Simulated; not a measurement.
# In2Li2O3, PBE: a self-consistent calculation at fixed positions

Program: an electronic-structure code (development build), plane waves with its own PAW datasets. The cell is a crystal's, with a point defect. It was generated, and needn't be a real material.

## Input

Lengths are in Å, energies in eV and positions fractional. Keys for the starting density, mixing and convergence are left out.

```yaml
crystal:
  lattice:
    - [-0.006498, 4.372599, 0.00967]
    - [4.365529, -0.006498, -0.001056]
    - [2.180643, 2.172727, -4.660211]
  atoms:
    - { symbol: In, position: [0.998518, 0.009142, 0.01949] }
    - { symbol: In, position: [0.736241, 0.267404, 0.502084] }
    - { symbol: Li, position: [0.496028, 0.480578, 0.017045] }
    - { symbol: Li, position: [0.288031, 0.778814, 0.489516] }
    - { symbol: O, position: [0.269369, 0.287133, 0.512497] }
    - { symbol: O, position: [0.999164, 0.52137, 0.013851] }
    - { symbol: O, position: [0.760753, 0.787162, 0.476506] }
kpoints:
  mp_grid: { grid: [5, 5, 4], shift: [0.5, 0.0, 0.5] }
magnetization:
  spin_polarized: false
scf:
  occupations: { method: fermi_dirac, width: 0.147 }
  lower_state_search: "off"
hamiltonian:
  pseudopotentials: { kind: paw }
  xc: pbe
total_charge: -1
basis:
  ecutwfc: 420
```

## Result

- Free energy: -13299.0578 eV per cell, -1899.8654 eV per atom (its zero depends on the PAW datasets)
- Energy extrapolated to zero smearing: -13299.0181 eV per cell
- Valence electrons: 51
- k-points at the start of the run: 50
- Spin: not polarised

Electrons near each atom are the smooth valence density's integral over a sphere (radii in Å: In 1.40, Li 1.40, O 0.95). The spheres may overlap, only waves up to 11 Å⁻¹ are summed, and the values aren't ionic charges.

| Atom | Electrons |
|---|---|
| In 1 | 11.76 |
| In 2 | 11.81 |
| Li 3 | 2.87 |
| Li 4 | 3.10 |
| O 5 | 5.72 |
| O 6 | 5.69 |
| O 7 | 5.73 |

Long-wave Fourier components of the smooth valence density, as its integral over the cell times exp(-iG·r), in electrons:

| h k l | d, Å | Re | Im |
|---|---|---|---|
| 0 0 1 | 4.665 | -5.31 | -2.26 |
| 1 0 0 | 3.966 | 10.6 | 7.15 |
| 0 1 1 | 3.955 | 4.07 | 6.20 |
| 0 1 0 | 3.953 | 1.47 | -7.19 |
| 1 0 1 | 3.953 | 14.5 | -8.40 |
| 1 -1 0 | 3.094 | 4.60 | -0.41 |
| 1 1 1 | 3.085 | 4.15 | -1.93 |
| 1 -1 -1 | 2.583 | 4.20 | 0.67 |
| 1 1 0 | 2.576 | 4.60 | 2.27 |
| 1 -1 1 | 2.574 | 4.34 | -1.19 |
| 1 1 2 | 2.570 | 4.61 | 0.35 |
| 1 0 -1 | 2.539 | 9.13 | -3.67 |
| 0 1 2 | 2.533 | -1.81 | -4.88 |
| 0 1 -1 | 2.532 | 0.19 | 5.11 |

This state isn't known to be the ground state.
